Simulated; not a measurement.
# Ti2C2O6, LDA: a self-consistent calculation at fixed positions

Program: an electronic-structure code (development build), plane waves with its own PAW datasets. The cell is a known structure type with other elements put in, at an estimated volume. It was generated, and needn't be a real material.

## Input

Lengths are in Å, energies in eV and positions fractional. Keys for the starting density, mixing and convergence are left out.

```yaml
crystal:
  lattice:
    - [4.48706605, 0.0, 0.0]
    - [-2.24353252, 3.88591386, 0.0]
    - [0.0, -2.59060622, 4.31222379]
  atoms:
    - { symbol: Ti, position: [0.0, 0.0, 0.0] }
    - { symbol: Ti, position: [0.5, 0.0, 0.5] }
    - { symbol: C, position: [0.25, 0.5, 0.75] }
    - { symbol: C, position: [0.75, 0.5, 0.25] }
    - { symbol: O, position: [0.5387, 0.5, 0.75] }
    - { symbol: O, position: [0.25, 0.7887, 0.75] }
    - { symbol: O, position: [0.9613, 0.2113, 0.75] }
    - { symbol: O, position: [0.4613, 0.5, 0.25] }
    - { symbol: O, position: [0.75, 0.2113, 0.25] }
    - { symbol: O, position: [0.0387, 0.7887, 0.25] }
kpoints:
  mp_grid: { grid: [5, 5, 4], shift: [0.0, 0.0, 0.0] }
magnetization:
  spin_polarized: false
scf:
  occupations: { method: gaussian, width: 0.2563 }
  lower_state_search: "off"
hamiltonian:
  pseudopotentials: { kind: paw }
  xc: lda
basis:
  ecutwfc: 420
```

## Result

- Free energy: -8718.8290 eV per cell, -871.8829 eV per atom (its zero depends on the PAW datasets)
- Energy extrapolated to zero smearing: -8718.7442 eV per cell
- Valence electrons: 68
- k-points at the start of the run: 33
- Spin: not polarised

Electrons near each atom are the smooth valence density's integral over a sphere (radii in Å: Ti 1.40, C 1.06, O 0.95). The spheres may overlap, only waves up to 11 Å⁻¹ are summed, and the values aren't ionic charges.

| Atom | Electrons |
|---|---|
| Ti 1 | 12.48 |
| Ti 2 | 12.48 |
| C 3 | 5.96 |
| C 4 | 5.96 |
| O 5 | 6.09 |
| O 6 | 6.09 |
| O 7 | 6.09 |
| O 8 | 6.09 |
| O 9 | 6.09 |
| O 10 | 6.09 |

Long-wave Fourier components of the smooth valence density, as its integral over the cell times exp(-iG·r), in electrons:

| h k l | d, Å | Re | Im |
|---|---|---|---|
| 0 1 0 | 3.331 | 6.37 | 0.00 |
| 1 0 -1 | 3.331 | 6.37 | 0.00 |
| 1 -1 1 | 3.331 | 6.37 | 0.00 |
| 0 1 -2 | 2.486 | 19.7 | 0.00 |
| 1 -1 -1 | 2.486 | 19.7 | 0.00 |
| 1 0 1 | 2.486 | 19.7 | 0.00 |
| 1 -2 1 | 2.244 | 4.50 | 0.00 |
| 1 1 -1 | 2.244 | 4.50 | 0.00 |
| 2 -1 0 | 2.244 | 4.50 | 0.00 |
| 0 0 2 | 2.156 | -11.7 | 0.00 |
| 1 -2 0 | 1.990 | -14.7 | 0.00 |
| 1 -2 2 | 1.990 | 14.7 | 0.00 |
| 1 1 0 | 1.990 | 14.7 | 0.00 |
| 1 1 -2 | 1.990 | -14.7 | 0.00 |

This state isn't known to be the ground state.
